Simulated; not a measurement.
# K3RbP4Na2In2, r2SCAN: a self-consistent calculation at fixed positions

Program: an electronic-structure code (development build), plane waves with its own PAW datasets. The cell is a crystal's, with a point defect. It was generated, and needn't be a real material.

## Input

Lengths are in Å, energies in eV and positions fractional. Keys for the starting density, mixing and convergence are left out.

```yaml
crystal:
  lattice:
    - [-0.005344, 0.10006, 6.886157]
    - [6.898973, 0.089607, -0.005361]
    - [3.552536, 7.390216, -3.333308]
  atoms:
    - { symbol: K, position: [0.863558, 0.417963, 0.657248] }
    - { symbol: K, position: [0.235471, 0.550774, 0.379486] }
    - { symbol: K, position: [0.66748, 0.080758, 0.345904] }
    - { symbol: Rb, position: [0.292244, 0.930837, 0.666409] }
    - { symbol: P, position: [0.540629, 0.643149, 0.187515] }
    - { symbol: P, position: [0.417138, 0.381665, 0.822475] }
    - { symbol: P, position: [0.864187, 0.863659, 0.785162] }
    - { symbol: P, position: [0.113104, 0.188747, 0.183764] }
    - { symbol: Na, position: [0.288835, 0.993591, 0.020541] }
    - { symbol: Na, position: [0.671237, 0.98945, 0.955495] }
    - { symbol: In, position: [0.770141, 0.536668, 0.955361] }
    - { symbol: In, position: [0.239981, 0.50009, 0.977474] }
kpoints:
  mp_grid: { grid: [3, 3, 3], shift: [0.5, 0.0, 0.5] }
magnetization:
  spin_polarized: false
scf:
  occupations: { method: fermi_dirac }
  lower_state_search: "off"
hamiltonian:
  pseudopotentials: { kind: paw }
  xc: r2scan
basis:
  ecutwfc: 500
```

## Result

- Free energy: -25147.8382 eV per cell, -2095.6532 eV per atom (its zero depends on the PAW datasets)
- Energy extrapolated to zero smearing: -25147.8379 eV per cell
- Valence electrons: 100
- k-points at the start of the run: 14
- Spin: not polarised

Electrons near each atom are the smooth valence density's integral over a sphere (radii in Å: K 1.40, Rb 1.40, P 1.39, Na 1.40, In 1.40). The spheres may overlap, only waves up to 11 Å⁻¹ are summed, and the values aren't ionic charges.

| Atom | Electrons |
|---|---|
| K 1 | 7.83 |
| K 2 | 7.84 |
| K 3 | 7.83 |
| Rb 4 | 7.49 |
| P 5 | 4.35 |
| P 6 | 4.47 |
| P 7 | 4.46 |
| P 8 | 4.33 |
| Na 9 | 8.44 |
| Na 10 | 8.37 |
| In 11 | 11.46 |
| In 12 | 11.50 |

Long-wave Fourier components of the smooth valence density, as its integral over the cell times exp(-iG·r), in electrons:

| h k l | d, Å | Re | Im |
|---|---|---|---|
| 0 0 1 | 7.391 | 27.2 | 7.36 |
| 0 1 1 | 6.315 | -7.76 | 0.55 |
| 1 0 0 | 6.313 | -5.62 | -3.62 |
| 0 1 0 | 6.188 | -7.70 | 1.23 |
| 1 0 -1 | 6.170 | 0.73 | -5.24 |
| 1 -1 -1 | 4.878 | -5.32 | -0.45 |
| 1 1 0 | 4.867 | -7.76 | 0.43 |
| 1 1 1 | 4.141 | -2.63 | -5.43 |
| 1 -1 0 | 4.075 | -10.9 | 4.92 |
| 1 -1 -2 | 4.067 | 7.96 | -0.01 |
| 1 0 1 | 4.064 | -9.40 | 3.92 |
| 0 1 2 | 4.061 | -6.43 | -3.00 |
| 1 1 -1 | 3.993 | -16.1 | 0.33 |
| 0 1 -1 | 3.960 | -0.22 | 5.59 |

This state isn't known to be the ground state.
